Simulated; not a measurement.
# O6EuTa2, PBE: a self-consistent calculation at fixed positions

Program: an electronic-structure code (development build), plane waves with its own PAW datasets. The cell is strained, with displaced atoms. It was generated, and needn't be a real material.

## Input

Lengths are in Å, energies in eV and positions fractional. Keys for the starting density, mixing and convergence are left out.

```yaml
crystal:
  lattice:
    - [3.958062, -0.091301, 0.03658]
    - [-0.091301, 3.976124, -0.00526]
    - [0.073554, -0.010577, 7.864418]
  atoms:
    - { symbol: O, position: [0.99956, 0.496252, 0.228937] }
    - { symbol: O, position: [0.999937, 0.49656, 0.773361] }
    - { symbol: O, position: [0.498549, 0.511028, 0.502448] }
    - { symbol: O, position: [0.508541, 0.489065, 0.001909] }
    - { symbol: Eu, position: [0.001083, 0.002794, 0.000915] }
    - { symbol: O, position: [0.508123, 0.992882, 0.220563] }
    - { symbol: O, position: [0.499944, 0.010809, 0.772548] }
    - { symbol: Ta, position: [0.499889, 0.507264, 0.256293] }
    - { symbol: Ta, position: [0.506728, 0.501877, 0.742163] }
kpoints:
  mp_grid: { grid: [5, 5, 3], shift: [0.5, 0.5, 0.0] }
magnetization:
  spin_polarized: false
scf:
  occupations: { method: fermi_dirac }
  lower_state_search: "off"
hamiltonian:
  pseudopotentials: { kind: paw }
  xc: pbe
basis:
  ecutwfc: 420
```

## Result

- Free energy: -32040.9618 eV per cell, -3560.1069 eV per atom (its zero depends on the PAW datasets)
- Energy extrapolated to zero smearing: -32040.6011 eV per cell
- Valence electrons: 79
- k-points at the start of the run: 38
- Spin: not polarised

Electrons near each atom are the smooth valence density's integral over a sphere (radii in Å: O 0.95, Eu 1.40, Ta 1.40). The spheres may overlap, only waves up to 11 Å⁻¹ are summed, and the values aren't ionic charges.

| Atom | Electrons |
|---|---|
| O 1 | 5.79 |
| O 2 | 5.79 |
| O 3 | 5.82 |
| O 4 | 5.80 |
| Eu 5 | 14.70 |
| O 6 | 5.79 |
| O 7 | 5.78 |
| Ta 8 | 11.90 |
| Ta 9 | 11.94 |

Long-wave Fourier components of the smooth valence density, as its integral over the cell times exp(-iG·r), in electrons:

| h k l | d, Å | Re | Im |
|---|---|---|---|
| 0 0 1 | 7.863 | 17.7 | -0.04 |
| 0 1 0 | 3.973 | -15.0 | -0.08 |
| 1 0 0 | 3.954 | -15.0 | 0.77 |
| 0 0 2 | 3.932 | -13.9 | -0.87 |
| 1 0 1 | 3.559 | 11.4 | 0.15 |
| 0 1 -1 | 3.549 | 11.1 | -0.89 |
| 0 1 1 | 3.543 | 12.6 | -0.97 |
| 1 0 -1 | 3.507 | 11.4 | 0.40 |
| 1 -1 0 | 2.869 | 12.6 | 0.31 |
| 1 0 2 | 2.814 | 12.3 | 0.40 |
| 0 1 -2 | 2.797 | 12.3 | 0.01 |
| 0 1 2 | 2.792 | 12.5 | -0.44 |
| 1 0 -2 | 2.763 | 11.8 | -1.05 |
| 1 1 0 | 2.740 | 11.9 | -0.88 |

This state isn't known to be the ground state.
